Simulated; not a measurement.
# Ta2S6Ag2Se, PBE: a self-consistent calculation at fixed positions

Program: an electronic-structure code (development build), plane waves with its own PAW datasets. The cell is a crystal's, with a point defect. It was generated, and needn't be a real material.

## Input

Lengths are in Å, energies in eV and positions fractional. Keys for the starting density, mixing and convergence are left out.

```yaml
crystal:
  lattice:
    - [3.436379, -0.037337, -0.001687]
    - [1.795954, -7.175588, 0.020443]
    - [0.003873, 0.023461, -8.02136]
  atoms:
    - { symbol: Ta, position: [0.287415, 0.457366, 0.740618] }
    - { symbol: Ta, position: [0.728654, 0.512183, 0.267426] }
    - { symbol: S, position: [0.956327, 0.193817, 0.758321] }
    - { symbol: S, position: [0.082859, 0.78113, 0.243108] }
    - { symbol: Ag, position: [0.945421, 0.984297, 0.510049] }
    - { symbol: Ag, position: [0.972933, 0.986539, 0.978525] }
    - { symbol: S, position: [0.673668, 0.665317, 0.5593] }
    - { symbol: S, position: [0.327813, 0.347745, 0.087823] }
    - { symbol: S, position: [0.325525, 0.319909, 0.420642] }
    - { symbol: S, position: [0.722815, 0.645195, 0.926197] }
    - { symbol: Se, position: [0.272349, 0.14166, 0.259502] }
kpoints:
  mp_grid: { grid: [5, 3, 3], shift: [0.5, 0.0, 0.0] }
magnetization:
  spin_polarized: true
scf:
  occupations: { method: fermi_dirac }
hamiltonian:
  pseudopotentials: { kind: paw }
  xc: pbe
total_charge: -1
basis:
  ecutwfc: 420
```

## Result

- Free energy: -45915.2066 eV per cell, -4174.1097 eV per atom (its zero depends on the PAW datasets)
- Energy extrapolated to zero smearing: -45915.1279 eV per cell
- Valence electrons: 117
- k-points at the start of the run: 23
- Spin: collinear, with every site's spin moment under 0.01 μB

Electrons near each atom are the smooth valence density's integral over a sphere (radii in Å: Ta 1.40, S 1.32, Ag 1.40, Se 1.40). The spheres may overlap, only waves up to 11 Å⁻¹ are summed, and the values aren't ionic charges.

| Atom | Electrons |
|---|---|
| Ta 1 | 11.08 |
| Ta 2 | 11.29 |
| S 3 | 5.55 |
| S 4 | 5.44 |
| Ag 5 | 18.09 |
| Ag 6 | 18.11 |
| S 7 | 5.39 |
| S 8 | 5.74 |
| S 9 | 6.14 |
| S 10 | 5.34 |
| Se 11 | 15.97 |

Long-wave Fourier components of the smooth valence density, as its integral over the cell times exp(-iG·r), in electrons:

| h k l | d, Å | Re | Im |
|---|---|---|---|
| 0 0 1 | 8.021 | -2.78 | -12.4 |
| 0 1 0 | 7.156 | 13.8 | -10.4 |
| 0 1 -1 | 5.355 | 6.03 | 4.74 |
| 0 1 1 | 5.324 | -5.49 | -3.84 |
| 0 0 2 | 4.011 | 1.03 | 4.83 |
| 0 2 0 | 3.578 | 28.2 | -5.22 |
| 0 1 -2 | 3.507 | 27.6 | 11.6 |
| 0 1 2 | 3.490 | 29.8 | 15.9 |
| 1 1 0 | 3.357 | 12.6 | 3.32 |
| 1 0 0 | 3.325 | 22.7 | -4.72 |
| 0 2 -1 | 3.275 | 8.58 | -4.70 |
| 0 2 1 | 3.260 | -8.18 | 5.42 |
| 1 1 -1 | 3.098 | 13.0 | -12.2 |
| 1 1 1 | 3.097 | -9.92 | 10.0 |

This state isn't known to be the ground state.
